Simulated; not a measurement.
# CdNaO, HSE06: a self-consistent calculation at fixed positions

Program: an electronic-structure code (development build), plane waves with its own PAW datasets. The system is an isolated atom, molecule or cluster in a periodic box.

## Input

Lengths are in Å, energies in eV and positions fractional. Keys for the starting density, mixing and convergence are left out.

```yaml
crystal:
  lattice:
    - [8.276675, 0.0, 0.0]
    - [0.0, 10.146188, 0.0]
    - [0.0, 0.0, 9.759179]
  atoms:
    - { symbol: Cd, position: [0.503981142, 0.621868664, 0.576764243] }
    - { symbol: Na, position: [0.463542609, 0.378131336, 0.393126444] }
    - { symbol: O, position: [0.536457391, 0.409538022, 0.606873556] }
kpoints:
  mp_grid: { grid: [1, 1, 1], shift: [0, 0, 0] }
magnetization:
  spin_polarized: false
scf:
  occupations: { method: fermi_dirac }
hamiltonian:
  pseudopotentials: { kind: paw }
  xc: hse06
total_charge: 1
basis:
  ecutwfc: 420
```

## Result

- Free energy: -10303.8393 eV per cell, -3434.6131 eV per atom (its zero depends on the PAW datasets)
- Valence electrons: 34
- k-points at the start of the run: 1
- Spin: not polarised

Electrons near each atom are the smooth valence density's integral over a sphere (radii in Å: Cd 1.40, Na 1.40, O 0.95). The spheres may overlap, only waves up to 11 Å⁻¹ are summed, and the values aren't ionic charges.

| Atom | Electrons |
|---|---|
| Cd 1 | 18.45 |
| Na 2 | 8.20 |
| O 3 | 5.35 |

Long-wave Fourier components of the smooth valence density, as its integral over the cell times exp(-iG·r), in electrons:

| h k l | d, Å | Re | Im |
|---|---|---|---|
| 0 1 0 | 10.146 | -24.7 | 3.81 |
| 0 0 1 | 9.759 | -27.7 | 7.52 |
| 1 0 0 | 8.277 | -32.0 | 0.06 |
| 0 1 1 | 7.034 | 13.1 | -9.77 |
| 0 1 -1 | 7.034 | 27.1 | 1.61 |
| 1 1 0 | 6.413 | 22.5 | -3.96 |
| 1 -1 0 | 6.413 | 24.1 | 3.56 |
| 1 0 1 | 6.312 | 24.0 | -7.10 |
| 1 0 -1 | 6.312 | 28.3 | 6.96 |
| 1 1 1 | 5.360 | -9.95 | 10.5 |
| 1 1 -1 | 5.360 | -26.6 | -2.18 |
| 1 -1 1 | 5.360 | -24.7 | 0.47 |
| 1 -1 -1 | 5.360 | -14.4 | -8.13 |
| 0 2 0 | 5.073 | 3.68 | -3.98 |

This state isn't known to be the ground state.
